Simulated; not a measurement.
# Lu2K2Te8, a composed functional: a self-consistent calculation at fixed positions

Program: an electronic-structure code (development build), plane waves with its own PAW datasets. The cell is a known structure type with other elements put in, at an estimated volume. It was generated, and needn't be a real material.

## Input

Lengths are in Å, energies in eV and positions fractional. Keys for the starting density, mixing and convergence are left out.

```yaml
crystal:
  lattice:
    - [6.759298, 0.0, 0.0]
    - [0.0, 6.759298, 0.0]
    - [0.0, 0.0, 8.548104]
  atoms:
    - { symbol: Lu, position: [0.25, 0.25, 0.5] }
    - { symbol: Lu, position: [0.75, 0.75, 0.5] }
    - { symbol: K, position: [0.25, 0.25, 0.0] }
    - { symbol: K, position: [0.75, 0.75, 0.0] }
    - { symbol: Te, position: [0.60778, 0.10778, 0.28475] }
    - { symbol: Te, position: [0.39222, 0.60778, 0.28475] }
    - { symbol: Te, position: [0.89222, 0.39222, 0.28475] }
    - { symbol: Te, position: [0.10778, 0.89222, 0.28475] }
    - { symbol: Te, position: [0.60778, 0.39222, 0.71525] }
    - { symbol: Te, position: [0.39222, 0.89222, 0.71525] }
    - { symbol: Te, position: [0.89222, 0.10778, 0.71525] }
    - { symbol: Te, position: [0.10778, 0.60778, 0.71525] }
kpoints:
  mp_grid: { grid: [3, 3, 2], shift: [0.5, 0.5, 0.5] }
magnetization:
  spin_polarized: false
scf:
  occupations: { method: methfessel_paxton, width: 0.2243 }
  lower_state_search: "off"
hamiltonian:
  pseudopotentials: { kind: paw }
  xc:
    exchange: { pbe: { weight: 1.0, kappa: 0.966, mu: 0.2352 } }
    correlation: pbesol
basis:
  ecutwfc: 420
```

## Result

- Free energy: -88704.1198 eV per cell, -7392.0100 eV per atom (its zero depends on the PAW datasets)
- Energy extrapolated to zero smearing: -88704.1214 eV per cell
- Valence electrons: 196
- k-points at the start of the run: 3
- Spin: not polarised

Electrons near each atom are the smooth valence density's integral over a sphere (radii in Å: Lu 1.40, K 1.40, Te 1.40). The spheres may overlap, only waves up to 11 Å⁻¹ are summed, and the values aren't ionic charges.

| Atom | Electrons |
|---|---|
| Lu 1 | 22.73 |
| Lu 2 | 22.73 |
| K 3 | 7.84 |
| K 4 | 7.84 |
| Te 5 | 14.17 |
| Te 6 | 14.17 |
| Te 7 | 14.17 |
| Te 8 | 14.17 |
| Te 9 | 14.17 |
| Te 10 | 14.17 |
| Te 11 | 14.17 |
| Te 12 | 14.17 |

Long-wave Fourier components of the smooth valence density, as its integral over the cell times exp(-iG·r), in electrons:

| h k l | d, Å | Re | Im |
|---|---|---|---|
| 0 0 1 | 8.548 | -56.4 | 0.00 |
| 1 1 0 | 4.779 | -15.8 | 0.00 |
| 1 -1 0 | 4.779 | 15.8 | 0.00 |
| 0 0 2 | 4.274 | -33.5 | 0.00 |
| 1 1 1 | 4.172 | 19.2 | 0.00 |
| 1 1 -1 | 4.172 | 19.2 | 0.00 |
| 1 -1 1 | 4.172 | -19.2 | 0.00 |
| 1 -1 -1 | 4.172 | -19.2 | 0.00 |
| 0 2 0 | 3.380 | -29.6 | 0.00 |
| 2 0 0 | 3.380 | -29.6 | 0.00 |
| 1 1 2 | 3.186 | -73.8 | 0.00 |
| 1 1 -2 | 3.186 | -73.8 | 0.00 |
| 1 -1 2 | 3.186 | 73.8 | 0.00 |
| 1 -1 -2 | 3.186 | 73.8 | 0.00 |

This state isn't known to be the ground state.
